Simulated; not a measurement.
# Si2Pt2Th, a composed functional: a self-consistent calculation at fixed positions

Program: an electronic-structure code (development build), plane waves with its own PAW datasets. The cell is strained, with displaced atoms. It was generated, and needn't be a real material.

## Input

Lengths are in Å, energies in eV and positions fractional. Keys for the starting density, mixing and convergence are left out.

```yaml
crystal:
  lattice:
    - [-0.012554, 4.262017, -0.008107]
    - [4.314082, -0.012554, -0.031496]
    - [2.186975, 2.134052, -4.951336]
  atoms:
    - { symbol: Si, position: [0.373973, 0.384487, 0.271564] }
    - { symbol: Si, position: [0.669705, 0.636763, 0.760261] }
    - { symbol: Pt, position: [0.742675, 0.172915, 0.51959] }
    - { symbol: Pt, position: [0.311081, 0.770594, 0.467881] }
    - { symbol: Th, position: [0.967551, 0.013245, 0.982941] }
kpoints:
  mp_grid: { grid: [3, 3, 2], shift: [0, 0, 0] }
magnetization:
  spin_polarized: false
scf:
  occupations: { method: fermi_dirac, width: 0.0261 }
hamiltonian:
  pseudopotentials: { kind: paw }
  xc:
    exchange: pbe
    correlation: pbe
    exx: { coeff: 0.42, omega: 0.331 }
basis:
  ecutwfc: 420
```

## Result

The hybrid ran on the mesh above. Its free energy and density were then corrected to a 5×5×4 mesh, by adding the change that a PBE run showed between the two meshes.

- Free energy: -39569.3019 eV per cell, -7913.8604 eV per atom (its zero depends on the PAW datasets)
- Valence electrons: 56
- k-points at the start of the run: 10
- Spin: not polarised

Electrons near each atom are the smooth valence density's integral over a sphere (radii in Å: Si 1.40, Pt 1.40, Th 1.40). The spheres may overlap, only waves up to 11 Å⁻¹ are summed, and the values aren't ionic charges.

| Atom | Electrons |
|---|---|
| Si 1 | 3.85 |
| Si 2 | 3.96 |
| Pt 3 | 17.46 |
| Pt 4 | 17.39 |
| Th 5 | 8.45 |

Long-wave Fourier components of the smooth valence density, as its integral over the cell times exp(-iG·r), in electrons:

| h k l | d, Å | Re | Im |
|---|---|---|---|
| 0 0 1 | 4.931 | -21.9 | -0.32 |
| 0 1 1 | 3.974 | -0.44 | -0.26 |
| 0 1 0 | 3.931 | 11.1 | 1.14 |
| 1 0 1 | 3.918 | 4.03 | 2.38 |
| 1 0 0 | 3.907 | -2.15 | 2.52 |
| 1 -1 0 | 3.041 | -14.9 | 8.49 |
| 1 1 1 | 3.023 | -14.9 | -0.85 |
| 0 1 2 | 2.633 | 3.19 | -0.02 |
| 1 0 2 | 2.608 | 5.27 | 0.63 |
| 1 0 -1 | 2.598 | 10.4 | -1.23 |
| 1 -1 -1 | 2.597 | 19.6 | -6.63 |
| 0 1 -1 | 2.596 | -5.01 | -1.66 |
| 1 1 2 | 2.592 | 20.8 | 2.44 |
| 1 -1 1 | 2.579 | 19.6 | -4.54 |

This state isn't known to be the ground state.
